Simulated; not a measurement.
# In4Sr2As4, PBE: a self-consistent calculation at fixed positions

Program: an electronic-structure code (development build), plane waves with its own PAW datasets. The cell matches entry 7707646 of the Crystallography Open Database, at 1.017 times its volume per atom.

## Input

Lengths are in Å, energies in eV and positions fractional. Keys for the starting density, mixing and convergence are left out.

```yaml
crystal:
  lattice:
    - [2.123029, 3.677192, 0.0]
    - [-2.123029, 3.677192, 0.0]
    - [0.0, 0.0, 18.212333]
  atoms:
    - { symbol: In, position: [0.33333, 0.33334, 0.1736] }
    - { symbol: In, position: [0.66667, 0.66666, 0.6736] }
    - { symbol: In, position: [0.33333, 0.33334, 0.3264] }
    - { symbol: In, position: [0.66667, 0.66666, 0.8264] }
    - { symbol: Sr, position: [0.0, 0.0, 0.0] }
    - { symbol: Sr, position: [0.0, 0.0, 0.5] }
    - { symbol: As, position: [0.33333, 0.33334, 0.60916] }
    - { symbol: As, position: [0.66667, 0.66666, 0.10916] }
    - { symbol: As, position: [0.33333, 0.33334, 0.89084] }
    - { symbol: As, position: [0.66667, 0.66666, 0.39084] }
kpoints:
  mp_grid: { grid: [5, 5, 1], shift: [0.0, 0.0, 0.5] }
magnetization:
  spin_polarized: false
scf:
  occupations: { method: fermi_dirac }
  lower_state_search: "off"
hamiltonian:
  pseudopotentials: { kind: paw }
  xc: pbe
basis:
  ecutwfc: 420
```

## Result

- Free energy: -48910.5179 eV per cell, -4891.0518 eV per atom (its zero depends on the PAW datasets)
- Energy extrapolated to zero smearing: -48910.5176 eV per cell
- Valence electrons: 132
- k-points at the start of the run: 5
- Spin: not polarised

Electrons near each atom are the smooth valence density's integral over a sphere (radii in Å: In 1.40, Sr 1.40, As 1.40). The spheres may overlap, only waves up to 11 Å⁻¹ are summed, and the values aren't ionic charges.

| Atom | Electrons |
|---|---|
| In 1 | 11.47 |
| In 2 | 11.47 |
| In 3 | 11.47 |
| In 4 | 11.47 |
| Sr 5 | 8.04 |
| Sr 6 | 8.04 |
| As 7 | 14.14 |
| As 8 | 14.14 |
| As 9 | 14.14 |
| As 10 | 14.14 |

Long-wave Fourier components of the smooth valence density, as its integral over the cell times exp(-iG·r), in electrons:

| h k l | d, Å | Re | Im |
|---|---|---|---|
| 0 0 2 | 9.106 | 1.43 | 0.00 |
| 0 0 4 | 4.553 | -45.9 | 0.00 |
| 0 1 0 | 3.677 | -29.2 | 0.00 |
| 1 1 0 | 3.677 | -29.2 | 0.00 |
| 1 0 0 | 3.677 | -29.2 | 0.00 |
| 0 1 1 | 3.604 | -1.98 | 0.00 |
| 0 1 -1 | 3.604 | 1.98 | 0.00 |
| 1 1 1 | 3.604 | 1.98 | 0.00 |
| 1 1 -1 | 3.604 | -1.98 | 0.00 |
| 1 0 1 | 3.604 | -1.98 | 0.00 |
| 1 0 -1 | 3.604 | 1.98 | 0.00 |
| 0 1 2 | 3.410 | 15.9 | 0.00 |
| 0 1 -2 | 3.410 | 15.9 | 0.00 |
| 1 1 2 | 3.410 | 15.9 | 0.00 |

This state isn't known to be the ground state.
